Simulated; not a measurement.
# VF6Cs2Mo, PBE: a self-consistent calculation at fixed positions

Program: an electronic-structure code (development build), plane waves with its own PAW datasets. The cell is a slab in vacuum. It was generated, and needn't be a real material.

## Input

Lengths are in Å, energies in eV and positions fractional. Keys for the starting density, mixing and convergence are left out.

```yaml
crystal:
  lattice:
    - [6.379585, 0.0, 0.0]
    - [3.212443, 5.474114, 0.0]
    - [0.0, 0.0, 15.603151]
  atoms:
    - { symbol: V, position: [0.201764, 0.214438, 0.208194] }
    - { symbol: F, position: [0.072808, 0.471379, 0.28259] }
    - { symbol: F, position: [0.472432, 0.122201, 0.288734] }
    - { symbol: F, position: [0.37098, 0.913357, 0.128089] }
    - { symbol: F, position: [0.89909, 0.379651, 0.147854] }
    - { symbol: F, position: [0.296127, 0.373578, 0.153545] }
    - { symbol: F, position: [0.044134, 0.11806, 0.258642] }
    - { symbol: Cs, position: [0.498874, 0.556262, 0.30048] }
    - { symbol: Cs, position: [0.884369, 0.892647, 0.131081] }
    - { symbol: Mo, position: [0.518402, 0.56923, 0.034402] }
kpoints:
  mp_grid: { grid: [3, 4, 1], shift: [0.0, 0.5, 0.0] }
magnetization:
  spin_polarized: true
  magnetic_field: 362.41
scf:
  occupations: { method: fermi_dirac }
hamiltonian:
  pseudopotentials: { kind: paw }
  xc: pbe
total_charge: 2
basis:
  ecutwfc: 420
```

## Result

- Free energy: -24058.0341 eV per cell, -2405.8034 eV per atom (its zero depends on the PAW datasets)
- Energy extrapolated to zero smearing: -24057.9688 eV per cell
- Valence electrons: 85
- k-points at the start of the run: 6
- Spin: collinear
- Total spin moment of the cell: about 5.0 μB

Electrons near each atom are the smooth valence density's integral over a sphere (radii in Å: V 1.40, F 0.96, Cs 1.40, Mo 1.40). The spheres may overlap, only waves up to 11 Å⁻¹ are summed, and the values aren't ionic charges. The spin moments are the program's own, from other spheres that don't overlap.

| Atom | Electrons | Spin moment, μB |
|---|---|---|
| V 1 | 14.74 | 0.30 |
| F 2 | 6.65 | 0.01 |
| F 3 | 6.61 | 0.00 |
| F 4 | 6.66 | 0.01 |
| F 5 | 6.69 | 0.01 |
| F 6 | 6.80 | 0.00 |
| F 7 | 6.79 | -0.01 |
| Cs 8 | 6.66 | 0.00 |
| Cs 9 | 6.67 | 0.01 |
| Mo 10 | 11.97 | 3.04 |

Long-wave Fourier components of the smooth valence density, as its integral over the cell times exp(-iG·r), in electrons:

| h k l | d, Å | Re | Im |
|---|---|---|---|
| 0 0 1 | 15.603 | 28.4 | -65.6 |
| 0 0 2 | 7.802 | -29.2 | -27.4 |
| 1 1 0 | 5.522 | -7.23 | -14.5 |
| 1 0 0 | 5.502 | -4.73 | -17.9 |
| 0 1 0 | 5.474 | -9.28 | -15.7 |
| 1 1 1 | 5.206 | -4.68 | 4.84 |
| 1 1 -1 | 5.206 | 13.8 | -21.7 |
| 0 0 3 | 5.201 | -7.13 | 8.80 |
| 1 0 1 | 5.189 | -23.5 | -5.67 |
| 1 0 -1 | 5.189 | 11.7 | 1.08 |
| 0 1 1 | 5.165 | -24.9 | 4.62 |
| 0 1 -1 | 5.165 | 13.2 | -0.05 |
| 1 1 2 | 4.507 | 12.2 | 4.48 |
| 1 1 -2 | 4.507 | 27.0 | -2.14 |

This state isn't known to be the ground state.
